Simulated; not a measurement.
# Ti2Na2O6, r2SCAN +U: a self-consistent calculation at fixed positions

Program: an electronic-structure code (development build), plane waves with its own PAW datasets. The cell is a known structure type with other elements put in, at an estimated volume. It was generated, and needn't be a real material.

## Input

Lengths are in Å, energies in eV and positions fractional. Keys for the starting density, mixing and convergence are left out.

```yaml
crystal:
  lattice:
    - [3.9531728, 0.0, 0.0]
    - [0.0, 3.9531728, 0.0]
    - [0.0, 0.0, 7.90634559]
  atoms:
    - { symbol: Ti, position: [0.5, 0.5, 0.25] }
    - { symbol: Ti, position: [0.5, 0.5, 0.75] }
    - { symbol: Na, position: [0.0, 0.0, 0.0] }
    - { symbol: Na, position: [0.0, 0.0, 0.5] }
    - { symbol: O, position: [0.5, 0.5, 0.0] }
    - { symbol: O, position: [0.5, 0.5, 0.5] }
    - { symbol: O, position: [0.0, 0.5, 0.25] }
    - { symbol: O, position: [0.0, 0.5, 0.75] }
    - { symbol: O, position: [0.5, 0.0, 0.25] }
    - { symbol: O, position: [0.5, 0.0, 0.75] }
kpoints:
  mp_grid: { grid: [5, 5, 3], shift: [0.0, 0.0, 0.5] }
magnetization:
  spin_polarized: true
scf:
  occupations: { method: fermi_dirac, width: 0.0439 }
hamiltonian:
  pseudopotentials: { kind: paw }
  xc: r2scan
  hubbard:
    projectors: all-electron-ortho-atomic
    sites: [{ species: Ti, l: d, u_eff: 6.55 }]
basis:
  ecutwfc: 500
```

## Result

- Free energy: -11395.2775 eV per cell, -1139.5277 eV per atom (its zero depends on the PAW datasets)
- Energy extrapolated to zero smearing: -11395.2609 eV per cell
- Valence electrons: 78
- k-points at the start of the run: 12
- Spin: collinear
- Total spin moment of the cell: about 2.0 μB

Electrons near each atom are the smooth valence density's integral over a sphere (radii in Å: Ti 1.40, Na 1.40, O 0.95). The spheres may overlap, only waves up to 11 Å⁻¹ are summed, and the values aren't ionic charges. The spin moments are the program's own, from other spheres that don't overlap.

| Atom | Electrons | Spin moment, μB |
|---|---|---|
| Ti 1 | 11.56 | -0.10 |
| Ti 2 | 11.56 | -0.10 |
| Na 3 | 8.19 | -0.01 |
| Na 4 | 8.19 | -0.01 |
| O 5 | 5.67 | 0.37 |
| O 6 | 5.67 | 0.37 |
| O 7 | 5.67 | 0.35 |
| O 8 | 5.67 | 0.35 |
| O 9 | 5.67 | 0.35 |
| O 10 | 5.67 | 0.35 |

Long-wave Fourier components of the smooth valence density, as its integral over the cell times exp(-iG·r), in electrons:

| h k l | d, Å | Re | Im |
|---|---|---|---|
| 0 1 0 | 3.953 | -12.4 | 0.00 |
| 1 0 0 | 3.953 | -12.4 | 0.00 |
| 0 0 2 | 3.953 | -12.5 | 0.00 |
| 1 1 0 | 2.795 | 17.5 | 0.00 |
| 1 -1 0 | 2.795 | 17.5 | 0.00 |
| 0 1 2 | 2.795 | 17.5 | 0.00 |
| 0 1 -2 | 2.795 | 17.5 | 0.00 |
| 1 0 2 | 2.795 | 17.5 | 0.00 |
| 1 0 -2 | 2.795 | 17.5 | 0.00 |
| 1 1 2 | 2.282 | 22.1 | 0.00 |
| 1 1 -2 | 2.282 | 22.1 | 0.00 |
| 1 -1 2 | 2.282 | 22.1 | 0.00 |
| 1 -1 -2 | 2.282 | 22.1 | 0.00 |
| 0 2 0 | 1.977 | 37.8 | 0.00 |

This state isn't known to be the ground state.
